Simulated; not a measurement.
# VO2Li, a composed functional: a self-consistent calculation at fixed positions

Program: an electronic-structure code (development build), plane waves with its own PAW datasets. The cell is strained, with displaced atoms. It was generated, and needn't be a real material.

## Input

Lengths are in Å, energies in eV and positions fractional. Keys for the starting density, mixing and convergence are left out.

```yaml
crystal:
  lattice:
    - [2.748133, 0.018817, -0.01007]
    - [-1.35777, 2.365679, -0.011603]
    - [-1.386112, 0.748942, 4.893986]
  atoms:
    - { symbol: V, position: [0.547446, 0.524231, 0.509581], spin: 2.0 }
    - { symbol: O, position: [0.289907, 0.754551, 0.747846] }
    - { symbol: O, position: [0.771802, 0.175035, 0.275141] }
    - { symbol: Li, position: [0.117685, 0.092731, 0.027475] }
kpoints:
  mp_grid: { grid: [8, 8, 4], shift: [0, 0, 0] }
magnetization:
  spin_polarized: true
scf:
  occupations: { method: fermi_dirac, width: 0.0115 }
hamiltonian:
  pseudopotentials: { kind: paw }
  xc: { exchange: pbe, correlation: pbe, exx: { coeff: 0.106 } }
basis:
  ecutwfc: 420
```

## Result

- Free energy: -4254.8864 eV per cell, -1063.7216 eV per atom (its zero depends on the PAW datasets)
- Energy extrapolated to zero smearing: -4254.8863 eV per cell
- Valence electrons: 28
- k-points at the start of the run: 132
- Spin: collinear
- Total spin moment of the cell: about 2.0 μB

Electrons near each atom are the smooth valence density's integral over a sphere (radii in Å: V 1.40, O 0.95, Li 1.40). The spheres may overlap, only waves up to 11 Å⁻¹ are summed, and the values aren't ionic charges. The spin moments are the program's own, from other spheres that don't overlap.

| Atom | Electrons | Spin moment, μB |
|---|---|---|
| V 1 | 13.64 | 1.29 |
| O 2 | 5.83 | 0.05 |
| O 3 | 5.89 | 0.06 |
| Li 4 | 4.07 | 0.00 |

Long-wave Fourier components of the smooth valence density, as its integral over the cell times exp(-iG·r), in electrons:

| h k l | d, Å | Re | Im |
|---|---|---|---|
| 0 0 1 | 4.894 | -9.21 | 0.31 |
| 0 0 2 | 2.447 | 1.10 | -0.33 |
| 1 0 0 | 2.357 | -5.72 | 0.97 |
| 0 1 0 | 2.349 | -3.54 | 0.50 |
| 1 -1 -1 | 2.334 | -5.82 | 0.87 |
| 1 0 -1 | 2.284 | 0.72 | -1.59 |
| 1 -1 0 | 2.251 | 1.68 | 1.63 |
| 0 1 1 | 2.250 | 0.64 | -3.58 |
| 0 1 -1 | 2.006 | 12.7 | 0.56 |
| 1 0 1 | 1.992 | 12.1 | -4.77 |
| 1 -1 -2 | 1.987 | 13.0 | -1.50 |
| 1 0 -2 | 1.867 | -2.64 | 0.31 |
| 1 -1 1 | 1.842 | -2.42 | -0.09 |
| 0 1 2 | 1.834 | -4.56 | 0.23 |

This state isn't known to be the ground state.
